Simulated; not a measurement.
# Ag2Al2S4, r2SCAN: a self-consistent calculation at fixed positions

Program: an electronic-structure code (development build), plane waves with its own PAW datasets. The cell is a slab in vacuum. It was generated, and needn't be a real material.

## Input

Lengths are in Å, energies in eV and positions fractional. Keys for the starting density, mixing and convergence are left out.

```yaml
crystal:
  lattice:
    - [6.714581, 0.0, 0.0]
    - [-0.017226, -3.395533, 0.0]
    - [0.0, 0.0, 18.484626]
  atoms:
    - { symbol: Ag, position: [0.548849, 0.578898, 0.026423] }
    - { symbol: Ag, position: [0.529475, 0.059132, 0.177212] }
    - { symbol: Al, position: [0.981709, 0.599168, 0.126516] }
    - { symbol: Al, position: [0.020307, 0.105996, 0.29047] }
    - { symbol: S, position: [0.196678, 0.630738, 0.026584] }
    - { symbol: S, position: [0.196491, 0.105395, 0.184215] }
    - { symbol: S, position: [0.825497, 0.082069, 0.093566] }
    - { symbol: S, position: [0.825281, 0.579216, 0.235808] }
kpoints:
  mp_grid: { grid: [3, 5, 1], shift: [0.5, 0.0, 0.0] }
magnetization:
  spin_polarized: false
scf:
  occupations: { method: fermi_dirac, width: 0.0111 }
  lower_state_search: "off"
hamiltonian:
  pseudopotentials: { kind: paw }
  xc: r2scan
basis:
  ecutwfc: 500
```

## Result

- Free energy: -19912.7110 eV per cell, -2489.0889 eV per atom (its zero depends on the PAW datasets)
- Energy extrapolated to zero smearing: -19912.7110 eV per cell
- Valence electrons: 68
- k-points at the start of the run: 8
- Spin: not polarised

Electrons near each atom are the smooth valence density's integral over a sphere (radii in Å: Ag 1.40, Al 1.40, S 1.32). The spheres may overlap, only waves up to 11 Å⁻¹ are summed, and the values aren't ionic charges.

| Atom | Electrons |
|---|---|
| Ag 1 | 17.95 |
| Ag 2 | 18.14 |
| Al 3 | 3.06 |
| Al 4 | 2.05 |
| S 5 | 5.20 |
| S 6 | 5.61 |
| S 7 | 5.72 |
| S 8 | 5.53 |

Long-wave Fourier components of the smooth valence density, as its integral over the cell times exp(-iG·r), in electrons:

| h k l | d, Å | Re | Im |
|---|---|---|---|
| 0 0 1 | 18.485 | 41.7 | -40.2 |
| 0 0 2 | 9.242 | 2.02 | -33.5 |
| 1 0 0 | 6.715 | -21.3 | 7.66 |
| 1 0 1 | 6.311 | -12.7 | 13.3 |
| 1 0 -1 | 6.311 | -23.5 | -5.08 |
| 0 0 3 | 6.162 | -4.51 | -5.50 |
| 1 0 2 | 5.432 | -3.08 | 12.4 |
| 1 0 -2 | 5.432 | -11.5 | -13.8 |
| 0 0 4 | 4.621 | 11.8 | 4.53 |
| 1 0 3 | 4.540 | 2.26 | 3.66 |
| 1 0 -3 | 4.540 | -0.51 | -4.33 |
| 1 0 4 | 3.807 | -3.82 | -5.03 |
| 1 0 -4 | 3.807 | -9.04 | 6.96 |
| 0 0 5 | 3.697 | 22.5 | -5.70 |

This state isn't known to be the ground state.
